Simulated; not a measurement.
# Pd3LuB, r2SCAN +U with spin-orbit coupling: a self-consistent calculation at fixed positions

Program: an electronic-structure code (development build), plane waves with its own PAW datasets. The cell matches entry 1511229 of the Crystallography Open Database, at 0.993 times its volume per atom.

## Input

Lengths are in Å, energies in eV and positions fractional. Keys for the starting density, mixing and convergence are left out.

```yaml
crystal:
  lattice:
    - [4.079714, 0.0, 0.0]
    - [0.0, 4.079714, 0.0]
    - [0.0, 0.0, 4.079714]
  atoms:
    - { symbol: Pd, position: [0.0, 0.5, 0.5] }
    - { symbol: Pd, position: [0.5, 0.0, 0.5] }
    - { symbol: Pd, position: [0.5, 0.5, 0.0] }
    - { symbol: Lu, position: [0.0, 0.0, 0.0] }
    - { symbol: B, position: [0.5, 0.5, 0.5] }
kpoints:
  mp_grid: { grid: [5, 5, 5], shift: [0.5, 0.5, 0.5] }
magnetization:
  noncollinear: true
  spin_orbit: true
scf:
  occupations: { method: cold, width: 0.2771 }
hamiltonian:
  pseudopotentials: { kind: paw_fr }
  xc: r2scan
  hubbard:
    projectors: all-electron-ortho-atomic
    sites: [{ species: Pd, l: d, u: 1.73, j: 0.63 }]
basis:
  ecutwfc: 500
```

## Result

- Free energy: -35812.1753 eV per cell, -7162.4351 eV per atom (its zero depends on the PAW datasets)
- Energy extrapolated to zero smearing: -35812.1743 eV per cell
- Valence electrons: 82
- k-points at the start of the run: 10
- Spin: spinor wavefunctions, with every site's spin moment under 0.01 μB

Electrons near each atom are the smooth valence density's integral over a sphere (radii in Å: Pd 1.40, Lu 1.40, B 1.15). The spheres may overlap, only waves up to 11 Å⁻¹ are summed, and the values aren't ionic charges.

| Atom | Electrons |
|---|---|
| Pd 1 | 17.83 |
| Pd 2 | 17.83 |
| Pd 3 | 17.83 |
| Lu 4 | 22.96 |
| B 5 | 3.58 |

Eigenvalues of the Hubbard occupation matrices (spin and orbital together):

- Pd 1 4d: 0.89 0.89 0.91 0.91 0.92 0.92 0.95 0.95 0.96 0.96
- Pd 2 4d: 0.89 0.89 0.91 0.91 0.92 0.92 0.95 0.95 0.96 0.96
- Pd 3 4d: 0.89 0.89 0.91 0.91 0.92 0.92 0.95 0.95 0.96 0.96

Long-wave Fourier components of the smooth valence density, as its integral over the cell times exp(-iG·r), in electrons:

| h k l | d, Å | Re | Im |
|---|---|---|---|
| 0 0 1 | 4.080 | 3.84 | 0.00 |
| 0 1 0 | 4.080 | 3.84 | 0.00 |
| 1 0 0 | 4.080 | 3.84 | 0.00 |
| 0 1 1 | 2.885 | 6.68 | 0.00 |
| 0 1 -1 | 2.885 | 6.68 | 0.00 |
| 1 0 1 | 2.885 | 6.68 | 0.00 |
| 1 0 -1 | 2.885 | 6.68 | 0.00 |
| 1 1 0 | 2.885 | 6.68 | 0.00 |
| 1 -1 0 | 2.885 | 6.68 | 0.00 |
| 1 1 1 | 2.355 | 41.3 | 0.00 |
| 1 1 -1 | 2.355 | 41.3 | 0.00 |
| 1 -1 1 | 2.355 | 41.3 | 0.00 |
| 1 -1 -1 | 2.355 | 41.3 | 0.00 |
| 0 0 2 | 2.040 | 36.1 | 0.00 |

This state isn't known to be the ground state.
